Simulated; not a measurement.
# Te2, PBE: a self-consistent calculation at fixed positions

Program: an electronic-structure code (development build), plane waves with its own PAW datasets. The system is an isolated atom, molecule or cluster in a periodic box.

## Input

Lengths are in Å, energies in eV and positions fractional. Keys for the starting density, mixing and convergence are left out.

```yaml
crystal:
  lattice:
    - [12.14421, 0.0, 0.0]
    - [0.0, 12.348671, 0.0]
    - [0.0, 0.0, 14.672829]
  atoms:
    - { symbol: Te, position: [0.355622, 0.577222, 0.488937] }
    - { symbol: Te, position: [0.460102, 0.450638, 0.697443] }
kpoints:
  mp_grid: { grid: [1, 1, 1], shift: [0.0, 0.0, 0.0] }
magnetization:
  spin_polarized: false
scf:
  occupations: { method: fermi_dirac, width: 0.0126 }
  lower_state_search: "off"
hamiltonian:
  pseudopotentials: { kind: paw }
  xc: pbe
basis:
  ecutwfc: 420
```

## Result

- Free energy: -13955.6434 eV per cell, -6977.8217 eV per atom (its zero depends on the PAW datasets)
- Energy extrapolated to zero smearing: -13955.6259 eV per cell
- Valence electrons: 32
- k-points at the start of the run: 1
- Spin: not polarised

Electrons near each atom are the smooth valence density's integral over a sphere (radii in Å: Te 1.40). The spheres may overlap, only waves up to 11 Å⁻¹ are summed, and the values aren't ionic charges.

| Atom | Electrons |
|---|---|
| Te 1 | 13.78 |
| Te 2 | 13.78 |

Long-wave Fourier components of the smooth valence density, as its integral over the cell times exp(-iG·r), in electrons:

| h k l | d, Å | Re | Im |
|---|---|---|---|
| 0 0 1 | 14.673 | -20.6 | 13.7 |
| 0 1 0 | 12.349 | -28.2 | 2.48 |
| 1 0 0 | 12.144 | -24.3 | -15.9 |
| 0 1 1 | 9.448 | 22.6 | -18.0 |
| 0 1 -1 | 9.448 | 13.1 | 7.14 |
| 1 0 1 | 9.355 | 16.7 | -0.11 |
| 1 0 -1 | 9.355 | 11.2 | 26.0 |
| 1 1 0 | 8.659 | 25.9 | 13.9 |
| 1 -1 0 | 8.659 | 17.4 | 13.7 |
| 1 1 1 | 7.457 | -23.9 | 2.25 |
| 1 1 -1 | 7.457 | -10.2 | -19.0 |
| 1 -1 1 | 7.457 | -5.57 | -0.45 |
| 1 -1 -1 | 7.457 | -8.97 | -27.2 |
| 0 0 2 | 7.336 | 2.93 | -6.95 |

This state isn't known to be the ground state.
